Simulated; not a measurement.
# Rh4Th2, PBE: a self-consistent calculation at fixed positions

Program: an electronic-structure code (development build), plane waves with its own PAW datasets. The cell is a known structure type with other elements put in, at an estimated volume. It was generated, and needn't be a real material.

## Input

Lengths are in Å, energies in eV and positions fractional. Keys for the starting density, mixing and convergence are left out.

```yaml
crystal:
  lattice:
    - [0.0, 3.779366, 3.779366]
    - [3.779366, 0.0, 3.779366]
    - [3.779366, 3.779366, 0.0]
  atoms:
    - { symbol: Rh, position: [0.625, 0.625, 0.625] }
    - { symbol: Rh, position: [0.125, 0.625, 0.625] }
    - { symbol: Rh, position: [0.625, 0.625, 0.125] }
    - { symbol: Rh, position: [0.625, 0.125, 0.625] }
    - { symbol: Th, position: [0.0, 0.0, 0.0] }
    - { symbol: Th, position: [0.25, 0.25, 0.25] }
kpoints:
  mp_grid: { grid: [4, 4, 4], shift: [0.0, 0.0, 0.0] }
magnetization:
  spin_polarized: false
scf:
  occupations: { method: fermi_dirac }
  lower_state_search: "off"
hamiltonian:
  pseudopotentials: { kind: paw }
  xc: pbe
basis:
  ecutwfc: 420
```

## Result

- Free energy: -52083.3792 eV per cell, -8680.5632 eV per atom (its zero depends on the PAW datasets)
- Energy extrapolated to zero smearing: -52083.2931 eV per cell
- Valence electrons: 92
- k-points at the start of the run: 8
- Spin: not polarised

Electrons near each atom are the smooth valence density's integral over a sphere (radii in Å: Rh 1.40, Th 1.40). The spheres may overlap, only waves up to 11 Å⁻¹ are summed, and the values aren't ionic charges.

| Atom | Electrons |
|---|---|
| Rh 1 | 16.48 |
| Rh 2 | 16.48 |
| Rh 3 | 16.48 |
| Rh 4 | 16.48 |
| Th 5 | 8.73 |
| Th 6 | 8.73 |

Long-wave Fourier components of the smooth valence density, as the integral over the cell of the density times exp(-iG·r), in electrons:

| h k l | d, Å | Re | Im |
|---|---|---|---|
| 0 1 0 | 4.364 | -12.4 | 12.4 |
| 1 0 0 | 4.364 | -12.4 | 12.4 |
| 1 1 1 | 4.364 | -12.4 | -12.4 |
| 0 0 1 | 4.364 | -12.4 | 12.4 |
| 1 -1 0 | 2.672 | 5.73 | 0.00 |
| 0 1 -1 | 2.672 | 5.73 | 0.00 |
| 1 0 -1 | 2.672 | 5.73 | 0.00 |
| 1 2 1 | 2.672 | 5.73 | 0.00 |
| 2 1 1 | 2.672 | 5.73 | 0.00 |
| 1 1 2 | 2.672 | 5.73 | 0.00 |
| 0 2 1 | 2.279 | 13.2 | 13.2 |
| 1 1 -1 | 2.279 | 13.2 | -13.2 |
| 1 -1 1 | 2.279 | 13.2 | -13.2 |
| 1 -1 -1 | 2.279 | 13.2 | 13.2 |

This state isn't known to be the ground state.
